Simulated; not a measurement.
# CdMg2, PBE: a self-consistent calculation at fixed positions

Program: an electronic-structure code (development build), plane waves with its own PAW datasets. The cell is a known structure type with other elements put in, then strained and with its atoms displaced. It was generated, and needn't be a real material.

## Input

Lengths are in Å, energies in eV and positions fractional. Keys for the starting density, mixing and convergence are left out.

```yaml
crystal:
  lattice:
    - [3.230499, -0.080148, 0.131068]
    - [-1.684659, 3.070314, 0.021254]
    - [0.212385, 0.162388, 5.508954]
  atoms:
    - { symbol: Cd, position: [0.994023, 0.984073, 0.996305] }
    - { symbol: Mg, position: [0.346131, 0.676441, 0.261229] }
    - { symbol: Mg, position: [0.645527, 0.318527, 0.736556] }
kpoints:
  mp_grid: { grid: [6, 6, 4], shift: [0.5, 0.5, 0.0] }
magnetization:
  spin_polarized: false
scf:
  occupations: { method: fermi_dirac }
  lower_state_search: "off"
hamiltonian:
  pseudopotentials: { kind: paw }
  xc: pbe
basis:
  ecutwfc: 420
```

## Result

- Free energy: -12098.4255 eV per cell, -4032.8085 eV per atom (its zero depends on the PAW datasets)
- Energy extrapolated to zero smearing: -12098.4044 eV per cell
- Valence electrons: 40
- k-points at the start of the run: 72
- Spin: not polarised

Electrons near each atom are the smooth valence density's integral over a sphere (radii in Å: Cd 1.40, Mg 1.40). The spheres may overlap, only waves up to 11 Å⁻¹ are summed, and the values aren't ionic charges.

| Atom | Electrons |
|---|---|
| Cd 1 | 19.38 |
| Mg 2 | 9.43 |
| Mg 3 | 9.45 |

Long-wave Fourier components of the smooth valence density, as its integral over the cell times exp(-iG·r), in electrons:

| h k l | d, Å | Re | Im |
|---|---|---|---|
| 0 0 1 | 5.488 | 16.2 | 0.40 |
| 0 1 0 | 3.023 | 7.35 | 1.26 |
| 1 -1 0 | 2.905 | 6.53 | -0.90 |
| 1 0 0 | 2.784 | 4.70 | 0.27 |
| 0 0 2 | 2.744 | -0.93 | 0.40 |
| 0 1 1 | 2.719 | 25.0 | 1.82 |
| 1 -1 1 | 2.615 | 24.1 | -0.27 |
| 1 0 1 | 2.587 | 1.90 | 0.39 |
| 0 1 -1 | 2.582 | 0.45 | 0.82 |
| 1 -1 -1 | 2.522 | 0.65 | -1.04 |
| 1 0 -1 | 2.390 | 21.8 | 0.36 |
| 0 1 2 | 2.097 | 13.0 | 1.51 |
| 1 0 2 | 2.058 | 17.7 | 1.12 |
| 1 -1 2 | 2.040 | 13.2 | -0.05 |

This state isn't known to be the ground state.
